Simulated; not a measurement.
# B3NaBa4N6, r2SCAN: a self-consistent calculation at fixed positions

Program: an electronic-structure code (development build), plane waves with its own PAW datasets. The cell is strained, with displaced atoms. It was generated, and needn't be a real material.

## Input

Lengths are in Å, energies in eV and positions fractional. Keys for the starting density, mixing and convergence are left out.

```yaml
crystal:
  lattice:
    - [-3.954293, 4.123549, 3.884822]
    - [3.895817, -4.12498, 3.827777]
    - [3.820966, 3.991653, -3.886253]
  atoms:
    - { symbol: B, position: [0.991211, 0.488504, 0.491038] }
    - { symbol: B, position: [0.509034, 0.004146, 0.496865] }
    - { symbol: B, position: [0.496075, 0.492646, 0.006233] }
    - { symbol: Na, position: [0.002247, 0.00434, 0.000194] }
    - { symbol: Ba, position: [0.492436, 0.484857, 0.48771] }
    - { symbol: Ba, position: [0.496736, 0.998542, 0.000473] }
    - { symbol: Ba, position: [0.994883, 0.004064, 0.497368] }
    - { symbol: Ba, position: [0.006974, 0.505607, 0.998349] }
    - { symbol: "N", position: [0.001971, 0.320493, 0.330605] }
    - { symbol: "N", position: [0.338496, 0.998225, 0.335592] }
    - { symbol: "N", position: [0.004209, 0.67044, 0.673875] }
    - { symbol: "N", position: [0.661172, 0.988415, 0.657988] }
    - { symbol: "N", position: [0.339373, 0.334441, 0.002765] }
    - { symbol: "N", position: [0.670994, 0.663219, 0.000525] }
kpoints:
  mp_grid: { grid: [3, 4, 4], shift: [0.0, 0.0, 0.0] }
magnetization:
  spin_polarized: false
scf:
  occupations: { method: tetrahedron }
  lower_state_search: "off"
hamiltonian:
  pseudopotentials: { kind: paw }
  xc: r2scan
basis:
  ecutwfc: 500
```

## Result

- Free energy: -28140.5287 eV per cell, -2010.0378 eV per atom (its zero depends on the PAW datasets)
- Valence electrons: 88
- k-points at the start of the run: 26
- Spin: not polarised

Electrons near each atom are the smooth valence density's integral over a sphere (radii in Å: B 1.15, Na 1.40, Ba 1.40, N 1.02). The spheres may overlap, only waves up to 11 Å⁻¹ are summed, and the values aren't ionic charges.

| Atom | Electrons |
|---|---|
| B 1 | 4.47 |
| B 2 | 4.48 |
| B 3 | 4.95 |
| Na 4 | 8.34 |
| Ba 5 | 7.41 |
| Ba 6 | 7.39 |
| Ba 7 | 7.40 |
| Ba 8 | 7.39 |
| N 9 | 5.14 |
| N 10 | 5.14 |
| N 11 | 5.07 |
| N 12 | 5.10 |
| N 13 | 5.30 |
| N 14 | 5.07 |

Long-wave Fourier components of the smooth valence density, as the integral over the cell of the density times exp(-iG·r), in electrons:

| h k l | d, Å | Re | Im |
|---|---|---|---|
| 1 -1 0 | 5.686 | 6.16 | 0.24 |
| 0 1 -1 | 5.591 | 5.67 | 0.78 |
| 1 0 0 | 5.587 | 5.42 | -0.47 |
| 0 0 1 | 5.498 | 5.78 | -0.98 |
| 1 0 -1 | 5.495 | 5.96 | -1.30 |
| 0 1 0 | 5.413 | 6.10 | -0.79 |
| 1 -1 1 | 4.056 | 4.92 | -1.46 |
| 1 -1 -1 | 3.856 | 4.52 | -0.23 |
| 1 1 -1 | 3.856 | 5.07 | 0.29 |
| 2 -1 0 | 3.300 | -5.72 | 1.20 |
| 1 -2 1 | 3.284 | -5.79 | 0.79 |
| 0 1 -2 | 3.227 | -5.71 | -0.44 |
| 2 -1 -1 | 3.226 | -6.41 | 0.50 |
| 1 0 1 | 3.209 | -5.38 | 0.02 |

This state isn't known to be the ground state.
